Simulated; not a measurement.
# Fe2S8Bi4, r2SCAN +U: a self-consistent calculation at fixed positions

Program: an electronic-structure code (development build), plane waves with its own PAW datasets. The cell is a known structure type with other elements put in, at an estimated volume. It was generated, and needn't be a real material.

## Input

Lengths are in Å, energies in eV and positions fractional. Keys for the starting density, mixing and convergence are left out.

```yaml
crystal:
  lattice:
    - [0.0, 5.638491, 5.638491]
    - [5.638491, 0.0, 5.638491]
    - [5.638491, 5.638491, 0.0]
  atoms:
    - { symbol: Fe, position: [0.0, 0.0, 0.0] }
    - { symbol: Fe, position: [0.25, 0.25, 0.25] }
    - { symbol: S, position: [0.376, 0.376, 0.376] }
    - { symbol: S, position: [0.378, 0.874, 0.874] }
    - { symbol: S, position: [0.376, 0.376, 0.872] }
    - { symbol: S, position: [0.874, 0.378, 0.874] }
    - { symbol: S, position: [0.872, 0.376, 0.376] }
    - { symbol: S, position: [0.874, 0.874, 0.874] }
    - { symbol: S, position: [0.376, 0.872, 0.376] }
    - { symbol: S, position: [0.874, 0.874, 0.378] }
    - { symbol: Bi, position: [0.625, 0.625, 0.625] }
    - { symbol: Bi, position: [0.125, 0.625, 0.625] }
    - { symbol: Bi, position: [0.625, 0.625, 0.125] }
    - { symbol: Bi, position: [0.625, 0.125, 0.625] }
kpoints:
  mp_grid: { grid: [3, 3, 3], shift: [0.0, 0.0, 0.0] }
magnetization:
  spin_polarized: false
scf:
  occupations: { method: fermi_dirac, width: 0.015 }
  lower_state_search: "off"
hamiltonian:
  pseudopotentials: { kind: paw }
  xc: r2scan
  hubbard:
    projectors: all-electron-ortho-atomic
    sites: [{ species: Fe, l: d, u: 7.33, j: 0.42 }]
basis:
  ecutwfc: 500
```

## Result

- Free energy: -65851.2236 eV per cell, -4703.6588 eV per atom (its zero depends on the PAW datasets)
- Energy extrapolated to zero smearing: -65851.2130 eV per cell
- Valence electrons: 140
- k-points at the start of the run: 4
- Spin: not polarised

Electrons near each atom are the smooth valence density's integral over a sphere (radii in Å: Fe 1.40, S 1.32, Bi 1.40). The spheres may overlap, only waves up to 11 Å⁻¹ are summed, and the values aren't ionic charges.

| Atom | Electrons |
|---|---|
| Fe 1 | 15.14 |
| Fe 2 | 15.14 |
| S 3 | 5.29 |
| S 4 | 5.29 |
| S 5 | 5.29 |
| S 6 | 5.29 |
| S 7 | 5.29 |
| S 8 | 5.29 |
| S 9 | 5.29 |
| S 10 | 5.29 |
| Bi 11 | 12.62 |
| Bi 12 | 12.62 |
| Bi 13 | 12.62 |
| Bi 14 | 12.62 |

Eigenvalues of the Hubbard occupation matrices (for one spin):

- Fe 1 3d: 0.45 0.45 0.45 0.99 0.99
- Fe 2 3d: 0.45 0.45 0.45 0.99 0.99

Long-wave Fourier components of the smooth valence density, as its integral over the cell times exp(-iG·r), in electrons:

| h k l | d, Å | Re | Im |
|---|---|---|---|
| 0 0 1 | 6.511 | -3.47 | 3.47 |
| 0 1 0 | 6.511 | -3.47 | 3.47 |
| 1 0 0 | 6.511 | -3.47 | 3.47 |
| 1 1 1 | 6.511 | -3.47 | -3.47 |
| 0 1 -1 | 3.987 | 25.7 | 0.00 |
| 1 0 -1 | 3.987 | 25.7 | 0.00 |
| 1 1 2 | 3.987 | 25.7 | 0.00 |
| 1 -1 0 | 3.987 | 25.7 | 0.00 |
| 1 2 1 | 3.987 | 25.7 | 0.00 |
| 2 1 1 | 3.987 | 25.7 | 0.00 |
| 0 1 2 | 3.400 | 24.5 | 24.5 |
| 0 2 1 | 3.400 | 24.5 | 24.5 |
| 1 0 2 | 3.400 | 24.5 | 24.5 |
| 1 -1 1 | 3.400 | 24.5 | -24.5 |

A later search on this cell and these settings reached a state 496 meV per atom lower, so the state above isn't the ground state.
